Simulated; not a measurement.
# Ge4Lu4Au4, PBE: a self-consistent calculation at fixed positions

Program: an electronic-structure code (development build), plane waves with its own PAW datasets. The cell is a slab in vacuum. It was generated, and needn't be a real material.

## Input

Lengths are in Å, energies in eV and positions fractional. Keys for the starting density, mixing and convergence are left out.

```yaml
crystal:
  lattice:
    - [4.442037, 0.0, 0.0]
    - [2.2051, -3.903571, 0.0]
    - [0.0, 0.0, 24.922488]
  atoms:
    - { symbol: Ge, position: [0.065547, 0.094057, 0.034451] }
    - { symbol: Ge, position: [0.38071, 0.448965, 0.174019] }
    - { symbol: Ge, position: [0.7303, 0.751319, 0.320836] }
    - { symbol: Ge, position: [0.026688, 0.099475, 0.458733] }
    - { symbol: Lu, position: [0.724949, 0.753007, 0.109389] }
    - { symbol: Lu, position: [0.032865, 0.126496, 0.248465] }
    - { symbol: Lu, position: [0.410389, 0.423772, 0.387836] }
    - { symbol: Lu, position: [0.673064, 0.801994, 0.530774] }
    - { symbol: Au, position: [0.421588, 0.420123, 0.072188] }
    - { symbol: Au, position: [0.738641, 0.78065, 0.215101] }
    - { symbol: Au, position: [0.039216, 0.124879, 0.355989] }
    - { symbol: Au, position: [0.338646, 0.467885, 0.4989] }
kpoints:
  mp_grid: { grid: [5, 5, 1], shift: [0.5, 0.0, 0.0] }
magnetization:
  spin_polarized: false
scf:
  occupations: { method: fermi_dirac }
  lower_state_search: "off"
hamiltonian:
  pseudopotentials: { kind: paw }
  xc: pbe
basis:
  ecutwfc: 420
```

## Result

- Free energy: -128711.1985 eV per cell, -10725.9332 eV per atom (its zero depends on the PAW datasets)
- Energy extrapolated to zero smearing: -128711.1136 eV per cell
- Valence electrons: 232
- k-points at the start of the run: 13
- Spin: not polarised

Electrons near each atom are the smooth valence density's integral over a sphere (radii in Å: Ge 1.40, Lu 1.40, Au 1.40). The spheres may overlap, only waves up to 11 Å⁻¹ are summed, and the values aren't ionic charges.

| Atom | Electrons |
|---|---|
| Ge 1 | 12.72 |
| Ge 2 | 13.05 |
| Ge 3 | 13.07 |
| Ge 4 | 13.05 |
| Lu 5 | 23.12 |
| Lu 6 | 23.12 |
| Lu 7 | 23.13 |
| Lu 8 | 22.93 |
| Au 9 | 18.08 |
| Au 10 | 18.20 |
| Au 11 | 18.25 |
| Au 12 | 18.11 |

Long-wave Fourier components of the smooth valence density, as its integral over the cell times exp(-iG·r), in electrons:

| h k l | d, Å | Re | Im |
|---|---|---|---|
| 0 0 1 | 24.922 | -32.7 | -125 |
| 0 0 2 | 12.461 | 23.4 | -13.1 |
| 0 0 3 | 8.307 | -27.2 | -27.9 |
| 0 0 4 | 6.231 | 13.0 | -26.1 |
| 0 0 5 | 4.984 | -19.7 | 0.01 |
| 0 0 6 | 4.154 | -1.07 | -48.7 |
| 0 1 0 | 3.904 | -3.03 | 4.18 |
| 1 0 0 | 3.868 | -5.26 | 11.2 |
| 0 1 1 | 3.857 | -4.14 | 2.11 |
| 0 1 -1 | 3.857 | 4.38 | 5.24 |
| 1 1 0 | 3.854 | -4.25 | 0.75 |
| 1 0 1 | 3.822 | 11.1 | -2.49 |
| 1 0 -1 | 3.822 | -4.96 | 15.5 |
| 1 1 1 | 3.809 | -9.45 | -5.15 |

This state isn't known to be the ground state.
